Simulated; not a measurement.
# Cs2Cl4Co2, a composed functional: a self-consistent calculation at fixed positions

Program: an electronic-structure code (development build), plane waves with its own PAW datasets. The cell is a known structure type with other elements put in, at an estimated volume. It was generated, and needn't be a real material.

## Input

Lengths are in Å, energies in eV and positions fractional. Keys for the starting density, mixing and convergence are left out.

```yaml
crystal:
  lattice:
    - [4.309968, 0.0, 0.0]
    - [2.154984, -9.459836, 0.0]
    - [0.0, 0.0, -5.602289]
  atoms:
    - { symbol: Cs, position: [0.583, 0.834, 0.75] }
    - { symbol: Cs, position: [0.417, 0.166, 0.25] }
    - { symbol: Cl, position: [0.2199, 0.5602, 0.75] }
    - { symbol: Cl, position: [0.7801, 0.4398, 0.25] }
    - { symbol: Co, position: [0.8001, 0.3998, 0.75] }
    - { symbol: Co, position: [0.1999, 0.6002, 0.25] }
    - { symbol: Cl, position: [0.9295, 0.141, 0.75] }
    - { symbol: Cl, position: [0.0705, 0.859, 0.25] }
kpoints:
  mp_grid: { grid: [4, 2, 3], shift: [0.5, 0.5, 0.5] }
magnetization:
  spin_polarized: false
scf:
  occupations: { method: gaussian, width: 0.0542 }
  lower_state_search: "off"
hamiltonian:
  pseudopotentials: { kind: paw }
  xc: { exchange: { b88: 0.14, rpbe: 0.86 }, correlation: pbe }
basis:
  ecutwfc: 420
```

## Result

- Free energy: -25964.6420 eV per cell, -3245.5802 eV per atom (its zero depends on the PAW datasets)
- Energy extrapolated to zero smearing: -25964.6224 eV per cell
- Valence electrons: 80
- k-points at the start of the run: 8
- Spin: not polarised

Electrons near each atom are the smooth valence density's integral over a sphere (radii in Å: Cs 1.40, Cl 1.28, Co 1.39). The spheres may overlap, only waves up to 11 Å⁻¹ are summed, and the values aren't ionic charges.

| Atom | Electrons |
|---|---|
| Cs 1 | 6.71 |
| Cs 2 | 6.71 |
| Cl 3 | 6.17 |
| Cl 4 | 6.17 |
| Co 5 | 15.97 |
| Co 6 | 15.97 |
| Cl 7 | 6.24 |
| Cl 8 | 6.24 |

Long-wave Fourier components of the smooth valence density, as its integral over the cell times exp(-iG·r), in electrons:

| h k l | d, Å | Re | Im |
|---|---|---|---|
| 0 1 0 | 9.460 | -22.4 | 0.00 |
| 0 1 1 | 4.820 | 12.3 | 0.00 |
| 0 1 -1 | 4.820 | -12.3 | 0.00 |
| 0 2 0 | 4.730 | 9.22 | 0.00 |
| 1 0 0 | 4.202 | 11.3 | 0.00 |
| 1 1 0 | 4.202 | 11.3 | 0.00 |
| 0 2 1 | 3.614 | -18.4 | 0.00 |
| 0 2 -1 | 3.614 | 18.4 | 0.00 |
| 1 2 0 | 3.558 | -24.6 | 0.00 |
| 1 -1 0 | 3.558 | -24.6 | 0.00 |
| 1 0 1 | 3.362 | -24.4 | 0.00 |
| 1 0 -1 | 3.362 | 24.4 | 0.00 |
| 1 1 1 | 3.362 | 24.4 | 0.00 |
| 1 1 -1 | 3.362 | -24.4 | 0.00 |

This state isn't known to be the ground state.
